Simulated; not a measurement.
# MnSe, HSE06: a self-consistent calculation at fixed positions

Program: an electronic-structure code (development build), plane waves with its own PAW datasets. The cell is a crystal's, with a point defect. It was generated, and needn't be a real material.

## Input

Lengths are in Å, energies in eV and positions fractional. Keys for the starting density, mixing and convergence are left out.

```yaml
crystal:
  lattice:
    - [3.596902, 0.009093, -0.001535]
    - [-1.790576, 3.130978, -0.00598]
    - [-0.007675, -2.102655, 5.717657]
  atoms:
    - { symbol: Mn, position: [0.98455, 0.009088, 0.017613], spin: 4.5 }
    - { symbol: Se, position: [0.247886, 0.492084, 0.747445], spin: 0.0 }
kpoints:
  mp_grid: { grid: [4, 4, 2], shift: [0, 0, 0] }
magnetization:
  spin_polarized: true
scf:
  occupations: { method: gaussian, width: 0.2958 }
hamiltonian:
  pseudopotentials: { kind: paw }
  xc: hse06
basis:
  ecutwfc: 420
```

## Result

The hybrid ran on the mesh above. Its free energy and density were then corrected to a 6×6×3 mesh, by adding the change that a PBE run showed between the two meshes.

- Free energy: -9368.7901 eV per cell, -4684.3950 eV per atom (its zero depends on the PAW datasets)
- Valence electrons: 31
- k-points at the start of the run: 20
- Spin: collinear
- Total spin moment of the cell: about 5.1 μB

Electrons near each atom are the smooth valence density's integral over a sphere (radii in Å: Mn 1.40, Se 1.40). The spheres may overlap, only waves up to 11 Å⁻¹ are summed, and the values aren't ionic charges. The spin moments are the program's own, from other spheres that don't overlap.

| Atom | Electrons | Spin moment, μB |
|---|---|---|
| Mn 1 | 13.81 | 4.40 |
| Se 2 | 15.02 | -0.04 |

Long-wave Fourier components of the smooth valence density, as its integral over the cell times exp(-iG·r), in electrons:

| h k l | d, Å | Re | Im |
|---|---|---|---|
| 0 0 1 | 5.713 | 12.8 | 13.0 |
| 0 1 -1 | 3.087 | 10.0 | 11.6 |
| 1 0 0 | 3.075 | 10.5 | -10.0 |
| 1 -1 0 | 3.062 | 10.6 | 12.6 |
| 0 1 0 | 2.941 | -0.57 | -1.01 |
| 1 0 -1 | 2.940 | -0.78 | 2.03 |
| 1 -1 1 | 2.928 | -0.56 | 0.76 |
| 0 0 2 | 2.857 | -0.62 | -2.31 |
| 0 1 -2 | 2.536 | 18.7 | 1.72 |
| 1 0 1 | 2.522 | 18.8 | 0.12 |
| 1 -1 -1 | 2.517 | 18.4 | 1.95 |
| 1 0 -2 | 2.313 | 8.36 | 11.6 |
| 0 1 1 | 2.309 | 9.07 | -10.3 |
| 1 -1 2 | 2.306 | 8.54 | -9.41 |

This state isn't known to be the ground state.
